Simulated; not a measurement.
# Co2B6V2, PBE: a self-consistent calculation at fixed positions

Program: an electronic-structure code (development build), plane waves with its own PAW datasets. The cell matches entry 1510897 of the Crystallography Open Database, at 1.025 times its volume per atom.

## Input

Lengths are in Å, energies in eV and positions fractional. Keys for the starting density, mixing and convergence are left out.

```yaml
crystal:
  lattice:
    - [3.065549, 0.0, 0.0]
    - [1.532774, -8.848747, 0.0]
    - [0.0, 0.0, -3.005045]
  atoms:
    - { symbol: Co, position: [0.205, 0.59, 0.75] }
    - { symbol: Co, position: [0.795, 0.41, 0.25] }
    - { symbol: B, position: [0.653, 0.694, 0.75] }
    - { symbol: B, position: [0.347, 0.306, 0.25] }
    - { symbol: V, position: [0.928, 0.144, 0.75] }
    - { symbol: V, position: [0.072, 0.856, 0.25] }
    - { symbol: B, position: [0.326, 0.348, 0.75] }
    - { symbol: B, position: [0.674, 0.652, 0.25] }
    - { symbol: B, position: [0.525, 0.95, 0.75] }
    - { symbol: B, position: [0.475, 0.05, 0.25] }
kpoints:
  mp_grid: { grid: [6, 2, 6], shift: [0.0, 0.5, 0.0] }
magnetization:
  spin_polarized: false
scf:
  occupations: { method: gaussian, width: 0.0142 }
  lower_state_search: "off"
hamiltonian:
  pseudopotentials: { kind: paw }
  xc: pbe
basis:
  ecutwfc: 420
```

## Result

- Free energy: -17014.7952 eV per cell, -1701.4795 eV per atom (its zero depends on the PAW datasets)
- Energy extrapolated to zero smearing: -17014.7948 eV per cell
- Valence electrons: 78
- k-points at the start of the run: 24
- Spin: not polarised

Electrons near each atom are the smooth valence density's integral over a sphere (radii in Å: Co 1.39, B 1.15, V 1.40). The spheres may overlap, only waves up to 11 Å⁻¹ are summed, and the values aren't ionic charges.

| Atom | Electrons |
|---|---|
| Co 1 | 17.87 |
| Co 2 | 17.87 |
| B 3 | 4.14 |
| B 4 | 4.14 |
| V 5 | 12.56 |
| V 6 | 12.56 |
| B 7 | 3.66 |
| B 8 | 3.66 |
| B 9 | 3.30 |
| B 10 | 3.30 |

Long-wave Fourier components of the smooth valence density, as its integral over the cell times exp(-iG·r), in electrons:

| h k l | d, Å | Re | Im |
|---|---|---|---|
| 0 1 0 | 8.849 | -12.3 | 0.00 |
| 0 2 0 | 4.424 | 6.36 | 0.00 |
| 1 0 0 | 3.021 | 16.4 | 0.00 |
| 1 1 0 | 3.021 | 16.4 | 0.00 |
| 0 3 0 | 2.950 | -4.93 | 0.00 |
| 0 1 1 | 2.845 | -1.74 | 0.00 |
| 0 1 -1 | 2.845 | 1.74 | 0.00 |
| 1 2 0 | 2.720 | -12.0 | 0.00 |
| 1 -1 0 | 2.720 | -12.0 | 0.00 |
| 0 2 1 | 2.486 | 32.6 | 0.00 |
| 0 2 -1 | 2.486 | -32.6 | 0.00 |
| 1 3 0 | 2.317 | 10.2 | 0.00 |
| 1 -2 0 | 2.317 | 10.2 | 0.00 |
| 0 4 0 | 2.212 | -25.2 | 0.00 |

This state isn't known to be the ground state.
